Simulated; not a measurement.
# Te2N2Ca4, ωPBEh: a self-consistent calculation at fixed positions

Program: an electronic-structure code (development build), plane waves with its own PAW datasets. The cell is a known structure type with other elements put in, at an estimated volume. It was generated, and needn't be a real material.

## Input

Lengths are in Å, energies in eV and positions fractional. Keys for the starting density, mixing and convergence are left out.

```yaml
crystal:
  lattice:
    - [1.828229, 3.166582, 0.0]
    - [-1.828229, 3.166582, 0.0]
    - [0.0, 0.0, 20.919416]
  atoms:
    - { symbol: Te, position: [0.3333, 0.3334, 0.75] }
    - { symbol: Te, position: [0.6666, 0.6667, 0.25] }
    - { symbol: "N", position: [0.0, 0.0, 0.0] }
    - { symbol: "N", position: [0.0, 0.0, 0.5] }
    - { symbol: Ca, position: [0.3333, 0.3334, 0.0826] }
    - { symbol: Ca, position: [0.6666, 0.6667, 0.5826] }
    - { symbol: Ca, position: [0.3333, 0.3334, 0.4174] }
    - { symbol: Ca, position: [0.6667, 0.6667, 0.9174] }
kpoints:
  mp_grid: { grid: [3, 3, 1], shift: [0, 0, 0] }
magnetization:
  spin_polarized: false
scf:
  occupations: { method: fermi_dirac }
hamiltonian:
  pseudopotentials: { kind: paw }
  xc: wpbeh
basis:
  ecutwfc: 420
```

## Result

The hybrid ran on the mesh above. Its free energy and density were then corrected to a 6×6×1 mesh, by adding the change that a PBE run showed between the two meshes.

- Free energy: -22004.5438 eV per cell, -2750.5680 eV per atom (its zero depends on the PAW datasets)
- Valence electrons: 82
- k-points at the start of the run: 5
- Spin: not polarised

Electrons near each atom are the smooth valence density's integral over a sphere (radii in Å: Te 1.40, N 1.02, Ca 1.40). The spheres may overlap, only waves up to 11 Å⁻¹ are summed, and the values aren't ionic charges.

| Atom | Electrons |
|---|---|
| Te 1 | 13.88 |
| Te 2 | 13.88 |
| N 3 | 4.51 |
| N 4 | 4.51 |
| Ca 5 | 8.31 |
| Ca 6 | 8.31 |
| Ca 7 | 8.31 |
| Ca 8 | 8.31 |

Long-wave Fourier components of the smooth valence density, as its integral over the cell times exp(-iG·r), in electrons:

| h k l | d, Å | Re | Im |
|---|---|---|---|
| 0 0 2 | 10.460 | -1.50 | 0.00 |
| 0 0 4 | 5.230 | 21.4 | 0.00 |
| 0 0 6 | 3.487 | -37.7 | 0.00 |
| 0 1 0 | 3.167 | -14.1 | 0.01 |
| 1 0 0 | 3.167 | -14.1 | 0.00 |
| 1 1 0 | 3.167 | -14.1 | 0.00 |
| 0 1 1 | 3.131 | 6.84 | 0.00 |
| 0 1 -1 | 3.131 | -6.84 | 0.00 |
| 1 0 1 | 3.131 | 6.84 | 0.01 |
| 1 0 -1 | 3.131 | -6.83 | 0.00 |
| 1 1 1 | 3.131 | -6.84 | 0.00 |
| 1 1 -1 | 3.131 | 6.84 | 0.00 |
| 0 1 2 | 3.031 | 10.7 | 0.00 |
| 0 1 -2 | 3.031 | 10.7 | 0.00 |

This state isn't known to be the ground state.
